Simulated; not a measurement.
# Rh3Sm3In3, PBE +U: a self-consistent calculation at fixed positions

Program: an electronic-structure code (development build), plane waves with its own PAW datasets. The cell is a known structure type with other elements put in, at an estimated volume. It was generated, and needn't be a real material.

## Input

Lengths are in Å, energies in eV and positions fractional. Keys for the starting density, mixing and convergence are left out.

```yaml
crystal:
  lattice:
    - [7.63980917, 0.0, 0.0]
    - [-3.81990408, 6.61627007, 0.0]
    - [0.0, 0.0, 3.94377364]
  atoms:
    - { symbol: Rh, position: [0.3333, 0.6667, 0.0], spin: 0.7 }
    - { symbol: Rh, position: [0.6667, 0.3333, 0.0], spin: 0.7 }
    - { symbol: Sm, position: [0.40603, 0.0, 0.5], spin: 3.5 }
    - { symbol: Sm, position: [0.59397, 0.59397, 0.5], spin: 3.5 }
    - { symbol: Sm, position: [0.0, 0.40603, 0.5], spin: 3.5 }
    - { symbol: In, position: [0.7427, 0.0, 0.0] }
    - { symbol: In, position: [0.2573, 0.2573, 0.0] }
    - { symbol: In, position: [0.0, 0.7427, 0.0] }
    - { symbol: Rh, position: [0.0, 0.0, 0.5], spin: 0.7 }
  symmetry: { detect: false, time_reversal: true }
kpoints:
  mp_grid: { grid: [3, 3, 5], shift: [0.0, 0.0, 0.5] }
magnetization:
  spin_polarized: true
scf:
  occupations: { method: fermi_dirac }
hamiltonian:
  pseudopotentials: { kind: paw }
  xc: pbe
  hubbard:
    projectors: all-electron-ortho-atomic
    sites:
      - { species: Rh, l: d, u_eff: 1.45 }
      - { species: Sm, l: f, u_eff: 3.46 }
basis:
  ecutwfc: 420
```

## Result

- Free energy: -60736.4230 eV per cell, -6748.4914 eV per atom (its zero depends on the PAW datasets)
- Energy extrapolated to zero smearing: -60736.2719 eV per cell
- Valence electrons: 138
- k-points at the start of the run: 23
- Spin: collinear
- Total spin moment of the cell: about 17.1 μB

Electrons near each atom are the smooth valence density's integral over a sphere (radii in Å: Rh 1.40, Sm 1.40, In 1.40). The spheres may overlap, only waves up to 11 Å⁻¹ are summed, and the values aren't ionic charges. The spin moments are the program's own, from other spheres that don't overlap.

| Atom | Electrons | Spin moment, μB |
|---|---|---|
| Rh 1 | 16.29 | -0.13 |
| Rh 2 | 16.29 | -0.12 |
| Sm 3 | 13.79 | 5.56 |
| Sm 4 | 13.79 | 5.56 |
| Sm 5 | 13.79 | 5.56 |
| In 6 | 11.57 | 0.01 |
| In 7 | 11.57 | 0.01 |
| In 8 | 11.57 | 0.01 |
| Rh 9 | 16.34 | -0.02 |

Long-wave Fourier components of the smooth valence density, as its integral over the cell times exp(-iG·r), in electrons:

| h k l | d, Å | Re | Im |
|---|---|---|---|
| 0 1 0 | 6.616 | 1.26 | 0.00 |
| 1 0 0 | 6.616 | 1.26 | 0.00 |
| 1 -1 0 | 6.616 | 1.24 | 0.00 |
| 0 0 1 | 3.944 | 8.12 | 0.00 |
| 1 1 0 | 3.820 | 14.8 | -2.73 |
| 1 -2 0 | 3.820 | 14.8 | -2.73 |
| 2 -1 0 | 3.820 | 14.8 | 2.73 |
| 0 1 1 | 3.388 | -9.72 | 0.00 |
| 0 1 -1 | 3.388 | -9.72 | 0.00 |
| 1 0 1 | 3.388 | -9.72 | 0.00 |
| 1 0 -1 | 3.388 | -9.72 | 0.00 |
| 1 -1 1 | 3.388 | -9.73 | 0.00 |
| 1 -1 -1 | 3.388 | -9.73 | 0.00 |
| 0 2 0 | 3.308 | 8.64 | 0.00 |

This state isn't known to be the ground state. An open f shell has many self-consistent states, and a run often ends in a higher one.
